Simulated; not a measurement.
# Ba4Si4N8, r2SCAN: a self-consistent calculation at fixed positions

Program: an electronic-structure code (development build), plane waves with its own PAW datasets. The cell is a slab in vacuum. It was generated, and needn't be a real material.

## Input

Lengths are in Å, energies in eV and positions fractional. Keys for the starting density, mixing and convergence are left out.

```yaml
crystal:
  lattice:
    - [6.342711, 0.0, 0.0]
    - [-0.213874, 7.473996, 0.0]
    - [0.0, 0.0, 17.638583]
  atoms:
    - { symbol: Ba, position: [0.589058, 0.904353, 0.170223] }
    - { symbol: Ba, position: [0.831181, 0.408188, 0.115146] }
    - { symbol: Ba, position: [0.03342, 0.041943, 0.253699] }
    - { symbol: Ba, position: [0.384823, 0.577146, 0.025914] }
    - { symbol: Si, position: [0.014747, 0.849328, 0.074819] }
    - { symbol: Si, position: [0.406507, 0.343993, 0.186385] }
    - { symbol: Si, position: [0.183304, 0.121149, 0.049346] }
    - { symbol: Si, position: [0.25338, 0.614062, 0.222088] }
    - { symbol: "N", position: [0.468787, 0.574639, 0.17934] }
    - { symbol: "N", position: [0.91594, 0.081684, 0.10122] }
    - { symbol: "N", position: [0.150292, 0.409728, 0.234514] }
    - { symbol: "N", position: [0.251827, 0.934287, 0.040345] }
    - { symbol: "N", position: [0.029357, 0.709659, 0.178373] }
    - { symbol: "N", position: [0.333033, 0.216891, 0.126501] }
    - { symbol: "N", position: [0.561133, 0.234658, 0.256738] }
    - { symbol: "N", position: [0.820949, 0.75603, 0.023917] }
kpoints:
  mp_grid: { grid: [3, 3, 1], shift: [0.0, 0.5, 0.0] }
magnetization:
  spin_polarized: false
scf:
  occupations: { method: fermi_dirac }
  lower_state_search: "off"
hamiltonian:
  pseudopotentials: { kind: paw }
  xc: r2scan
basis:
  ecutwfc: 500
```

## Result

- Free energy: -29496.4884 eV per cell, -1843.5305 eV per atom (its zero depends on the PAW datasets)
- Energy extrapolated to zero smearing: -29496.3752 eV per cell
- Valence electrons: 96
- k-points at the start of the run: 5
- Spin: not polarised

Electrons near each atom are the smooth valence density's integral over a sphere (radii in Å: Ba 1.40, Si 1.40, N 1.02). The spheres may overlap, only waves up to 11 Å⁻¹ are summed, and the values aren't ionic charges.

| Atom | Electrons |
|---|---|
| Ba 1 | 7.42 |
| Ba 2 | 7.42 |
| Ba 3 | 7.35 |
| Ba 4 | 7.34 |
| Si 5 | 5.17 |
| Si 6 | 6.23 |
| Si 7 | 5.42 |
| Si 8 | 5.67 |
| N 9 | 5.29 |
| N 10 | 4.92 |
| N 11 | 5.02 |
| N 12 | 5.34 |
| N 13 | 4.83 |
| N 14 | 5.26 |
| N 15 | 4.65 |
| N 16 | 4.80 |

Long-wave Fourier components of the smooth valence density, as its integral over the cell times exp(-iG·r), in electrons:

| h k l | d, Å | Re | Im |
|---|---|---|---|
| 0 0 1 | 17.639 | 52.2 | -63.6 |
| 0 0 2 | 8.819 | -10.3 | -48.0 |
| 0 1 0 | 7.474 | 1.24 | 0.61 |
| 0 1 1 | 6.882 | -5.29 | 5.85 |
| 0 1 -1 | 6.882 | 5.33 | 7.52 |
| 1 0 0 | 6.340 | 2.82 | -9.07 |
| 1 0 1 | 5.966 | -4.16 | -5.88 |
| 1 0 -1 | 5.966 | 6.58 | -2.28 |
| 0 0 3 | 5.880 | -13.5 | -4.80 |
| 0 1 2 | 5.702 | 2.27 | 11.3 |
| 0 1 -2 | 5.702 | 0.04 | 10.3 |
| 1 0 2 | 5.148 | -0.05 | 0.50 |
| 1 0 -2 | 5.148 | 1.81 | 1.86 |
| 1 -1 0 | 4.905 | 11.5 | 1.11 |

This state isn't known to be the ground state.
